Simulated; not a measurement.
# LaMo6Se8, r2SCAN: a self-consistent calculation at fixed positions

Program: an electronic-structure code (development build), plane waves with its own PAW datasets. The cell is a known structure type with other elements put in, at an estimated volume. It was generated, and needn't be a real material.

## Input

Lengths are in Å, energies in eV and positions fractional. Keys for the starting density, mixing and convergence are left out.

```yaml
crystal:
  lattice:
    - [6.695771, 0.0, 0.0]
    - [0.236078, 6.790931, 0.0]
    - [0.097261, 0.094539, 6.828357]
  atoms:
    - { symbol: La, position: [0.0, 0.0, 0.0] }
    - { symbol: Mo, position: [0.23322, 0.5616, 0.42152] }
    - { symbol: Mo, position: [0.76678, 0.4384, 0.57848] }
    - { symbol: Mo, position: [0.41918, 0.22702, 0.56285] }
    - { symbol: Mo, position: [0.58082, 0.77298, 0.43715] }
    - { symbol: Mo, position: [0.5645, 0.41778, 0.22751] }
    - { symbol: Mo, position: [0.4355, 0.58222, 0.77249] }
    - { symbol: Se, position: [0.125, 0.3822, 0.746] }
    - { symbol: Se, position: [0.875, 0.6178, 0.254] }
    - { symbol: Se, position: [0.2511, 0.24, 0.2457] }
    - { symbol: Se, position: [0.7489, 0.76, 0.7543] }
    - { symbol: Se, position: [0.3816, 0.7411, 0.1261] }
    - { symbol: Se, position: [0.6184, 0.2589, 0.8739] }
    - { symbol: Se, position: [0.7458, 0.123, 0.3785] }
    - { symbol: Se, position: [0.2542, 0.877, 0.6215] }
kpoints:
  mp_grid: { grid: [3, 3, 3], shift: [0.0, 0.5, 0.5] }
magnetization:
  spin_polarized: false
scf:
  occupations: { method: fermi_dirac }
  lower_state_search: "off"
hamiltonian:
  pseudopotentials: { kind: paw }
  xc: r2scan
basis:
  ecutwfc: 500
```

## Result

- Free energy: -79908.1354 eV per cell, -5327.2090 eV per atom (its zero depends on the PAW datasets)
- Energy extrapolated to zero smearing: -79908.0499 eV per cell
- Valence electrons: 223
- k-points at the start of the run: 14
- Spin: not polarised

Electrons near each atom are the smooth valence density's integral over a sphere (radii in Å: La 1.40, Mo 1.40, Se 1.40). The spheres may overlap, only waves up to 11 Å⁻¹ are summed, and the values aren't ionic charges.

| Atom | Electrons |
|---|---|
| La 1 | 8.11 |
| Mo 2 | 12.88 |
| Mo 3 | 12.88 |
| Mo 4 | 12.89 |
| Mo 5 | 12.89 |
| Mo 6 | 12.91 |
| Mo 7 | 12.91 |
| Se 8 | 15.29 |
| Se 9 | 15.29 |
| Se 10 | 15.40 |
| Se 11 | 15.40 |
| Se 12 | 15.31 |
| Se 13 | 15.31 |
| Se 14 | 15.29 |
| Se 15 | 15.29 |

Long-wave Fourier components of the smooth valence density, as its integral over the cell times exp(-iG·r), in electrons:

| h k l | d, Å | Re | Im |
|---|---|---|---|
| 0 0 1 | 6.828 | -32.9 | 0.00 |
| 0 1 0 | 6.790 | -32.5 | 0.00 |
| 1 0 0 | 6.691 | -34.6 | 0.00 |
| 1 1 0 | 4.851 | 5.18 | 0.00 |
| 0 1 1 | 4.848 | 3.60 | 0.00 |
| 1 0 1 | 4.812 | 5.75 | 0.00 |
| 0 1 -1 | 4.782 | 5.81 | 0.00 |
| 1 0 -1 | 4.747 | 5.74 | 0.00 |
| 1 -1 0 | 4.686 | 6.74 | 0.00 |
| 1 1 1 | 3.992 | 17.4 | 0.00 |
| 1 1 -1 | 3.918 | 11.7 | 0.00 |
| 1 -1 1 | 3.864 | 9.91 | 0.00 |
| 1 -1 -1 | 3.863 | 12.2 | 0.00 |
| 0 0 2 | 3.414 | -36.4 | 0.00 |

This state isn't known to be the ground state.
